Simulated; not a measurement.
# Lu4Ba3O9, PBE: a self-consistent calculation at fixed positions

Program: an electronic-structure code (development build), plane waves with its own PAW datasets. The cell matches entry 2002320 of the Crystallography Open Database, at 1.024 times its volume per atom.

## Input

Lengths are in Å, energies in eV and positions fractional. Keys for the starting density, mixing and convergence are left out.

```yaml
crystal:
  lattice:
    - [3.038512, 5.262855, 0.0]
    - [-3.038512, 5.262855, 0.0]
    - [0.0, -3.50857, 8.315345]
  atoms:
    - { symbol: Lu, position: [0.4373, 0.4373, 0.3119] }
    - { symbol: Ba, position: [0.0, 0.0, 0.0] }
    - { symbol: Lu, position: [0.868, 0.868, 0.604] }
    - { symbol: Ba, position: [0.1747, 0.1747, 0.5241] }
    - { symbol: Lu, position: [0.7331, 0.7331, 0.1993] }
    - { symbol: Lu, position: [0.3178, 0.3178, 0.9534] }
    - { symbol: Ba, position: [0.5868, 0.5868, 0.7604] }
    - { symbol: O, position: [0.146, 0.032, 0.771] }
    - { symbol: O, position: [0.593, 0.146, 0.771] }
    - { symbol: O, position: [0.032, 0.593, 0.771] }
    - { symbol: O, position: [0.112, 0.592, 0.417] }
    - { symbol: O, position: [0.713, 0.112, 0.417] }
    - { symbol: O, position: [0.592, 0.713, 0.417] }
    - { symbol: O, position: [0.056, 0.476, 0.108] }
    - { symbol: O, position: [0.576, 0.056, 0.108] }
    - { symbol: O, position: [0.476, 0.576, 0.108] }
kpoints:
  mp_grid: { grid: [4, 4, 2], shift: [0.0, 0.0, 0.5] }
magnetization:
  spin_polarized: false
scf:
  occupations: { method: fermi_dirac }
  lower_state_search: "off"
hamiltonian:
  pseudopotentials: { kind: paw }
  xc: pbe
basis:
  ecutwfc: 420
```

## Result

- Free energy: -81911.9394 eV per cell, -5119.4962 eV per atom (its zero depends on the PAW datasets)
- Energy extrapolated to zero smearing: -81911.9394 eV per cell
- Valence electrons: 184
- k-points at the start of the run: 16
- Spin: not polarised

Electrons near each atom are the smooth valence density's integral over a sphere (radii in Å: Lu 1.40, Ba 1.40, O 0.95). The spheres may overlap, only waves up to 11 Å⁻¹ are summed, and the values aren't ionic charges.

| Atom | Electrons |
|---|---|
| Lu 1 | 23.27 |
| Ba 2 | 7.45 |
| Lu 3 | 23.12 |
| Ba 4 | 7.40 |
| Lu 5 | 23.44 |
| Lu 6 | 23.30 |
| Ba 7 | 7.38 |
| O 8 | 5.66 |
| O 9 | 5.66 |
| O 10 | 5.66 |
| O 11 | 5.68 |
| O 12 | 5.68 |
| O 13 | 5.68 |
| O 14 | 5.76 |
| O 15 | 5.76 |
| O 16 | 5.76 |

Long-wave Fourier components of the smooth valence density, as its integral over the cell times exp(-iG·r), in electrons:

| h k l | d, Å | Re | Im |
|---|---|---|---|
| 0 0 1 | 8.315 | 3.64 | -15.6 |
| 0 1 0 | 5.149 | -15.2 | 9.12 |
| 1 0 0 | 5.149 | -15.2 | 9.12 |
| 1 1 -1 | 5.149 | -15.2 | -9.12 |
| 0 1 -1 | 4.849 | -22.8 | -49.7 |
| 1 0 -1 | 4.849 | -22.8 | -49.7 |
| 1 1 0 | 4.849 | -22.8 | 49.7 |
| 0 0 2 | 4.158 | -7.11 | -4.60 |
| 1 1 -2 | 4.022 | -0.91 | -9.07 |
| 0 1 1 | 4.022 | -0.91 | 9.07 |
| 1 0 1 | 4.022 | -0.91 | 9.08 |
| 0 1 -2 | 3.621 | -18.3 | 1.88 |
| 1 0 -2 | 3.621 | -18.3 | 1.88 |
| 1 1 1 | 3.621 | -18.3 | -1.88 |

This state isn't known to be the ground state.
